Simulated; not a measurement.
# Bi4Te2IS9, r2SCAN: a self-consistent calculation at fixed positions

Program: an electronic-structure code (development build), plane waves with its own PAW datasets. The cell is a known structure type with other elements put in, at an estimated volume. It was generated, and needn't be a real material.

## Input

Lengths are in Å, energies in eV and positions fractional. Keys for the starting density, mixing and convergence are left out.

```yaml
crystal:
  lattice:
    - [0.0, 4.072917, 0.0]
    - [6.679544, -2.036459, 0.0]
    - [2.637171, 0.0, -15.157172]
  atoms:
    - { symbol: Bi, position: [0.74841, 0.49682, 0.87418] }
    - { symbol: Bi, position: [0.25159, 0.50318, 0.12582] }
    - { symbol: Bi, position: [0.34673, 0.69346, 0.56472] }
    - { symbol: Bi, position: [0.65327, 0.30654, 0.43528] }
    - { symbol: Te, position: [0.04613, 0.09226, 0.68288] }
    - { symbol: Te, position: [0.95387, 0.90774, 0.31712] }
    - { symbol: I, position: [0.0, 0.0, 0.0] }
    - { symbol: S, position: [0.6358, 0.2716, 0.0361] }
    - { symbol: S, position: [0.3642, 0.7284, 0.9639] }
    - { symbol: S, position: [0.1138, 0.2276, 0.844] }
    - { symbol: S, position: [0.8862, 0.7724, 0.156] }
    - { symbol: S, position: [0.0, 0.0, 0.5] }
    - { symbol: S, position: [0.7064, 0.4128, 0.6146] }
    - { symbol: S, position: [0.2936, 0.5872, 0.3854] }
    - { symbol: S, position: [0.4085, 0.817, 0.7266] }
    - { symbol: S, position: [0.5915, 0.183, 0.2734] }
kpoints:
  mp_grid: { grid: [5, 3, 2], shift: [0.0, 0.0, 0.5] }
magnetization:
  spin_polarized: false
scf:
  occupations: { method: gaussian, width: 0.0911 }
  lower_state_search: "off"
hamiltonian:
  pseudopotentials: { kind: paw }
  xc: r2scan
basis:
  ecutwfc: 500
```

## Result

- Free energy: -79312.7480 eV per cell, -4957.0468 eV per atom (its zero depends on the PAW datasets)
- Energy extrapolated to zero smearing: -79312.7252 eV per cell
- Valence electrons: 163
- k-points at the start of the run: 15
- Spin: not polarised

Electrons near each atom are the smooth valence density's integral over a sphere (radii in Å: Bi 1.40, Te 1.40, I 1.40, S 1.32). The spheres may overlap, only waves up to 11 Å⁻¹ are summed, and the values aren't ionic charges.

| Atom | Electrons |
|---|---|
| Bi 1 | 12.60 |
| Bi 2 | 12.60 |
| Bi 3 | 12.64 |
| Bi 4 | 12.64 |
| Te 5 | 13.86 |
| Te 6 | 13.86 |
| I 7 | 15.02 |
| S 8 | 5.22 |
| S 9 | 5.22 |
| S 10 | 5.24 |
| S 11 | 5.24 |
| S 12 | 5.20 |
| S 13 | 5.22 |
| S 14 | 5.22 |
| S 15 | 5.16 |
| S 16 | 5.16 |

Long-wave Fourier components of the smooth valence density, as its integral over the cell times exp(-iG·r), in electrons:

| h k l | d, Å | Re | Im |
|---|---|---|---|
| 0 0 1 | 15.157 | -0.87 | 0.00 |
| 0 0 2 | 7.579 | 16.2 | 0.00 |
| 0 1 0 | 6.581 | 4.55 | 0.00 |
| 0 1 1 | 6.454 | 1.17 | 0.00 |
| 0 1 -1 | 5.691 | -8.98 | 0.00 |
| 0 1 2 | 5.453 | 0.31 | 0.00 |
| 0 0 3 | 5.052 | 16.3 | 0.00 |
| 0 1 -2 | 4.594 | -14.1 | 0.00 |
| 0 1 3 | 4.387 | 25.5 | 0.00 |
| 1 0 0 | 3.891 | 18.3 | 0.00 |
| 1 -1 0 | 3.891 | 18.3 | 0.00 |
| 1 0 1 | 3.816 | 13.1 | 0.00 |
| 1 -1 -1 | 3.816 | 13.1 | 0.00 |
| 0 0 4 | 3.789 | -9.06 | 0.00 |

This state isn't known to be the ground state.
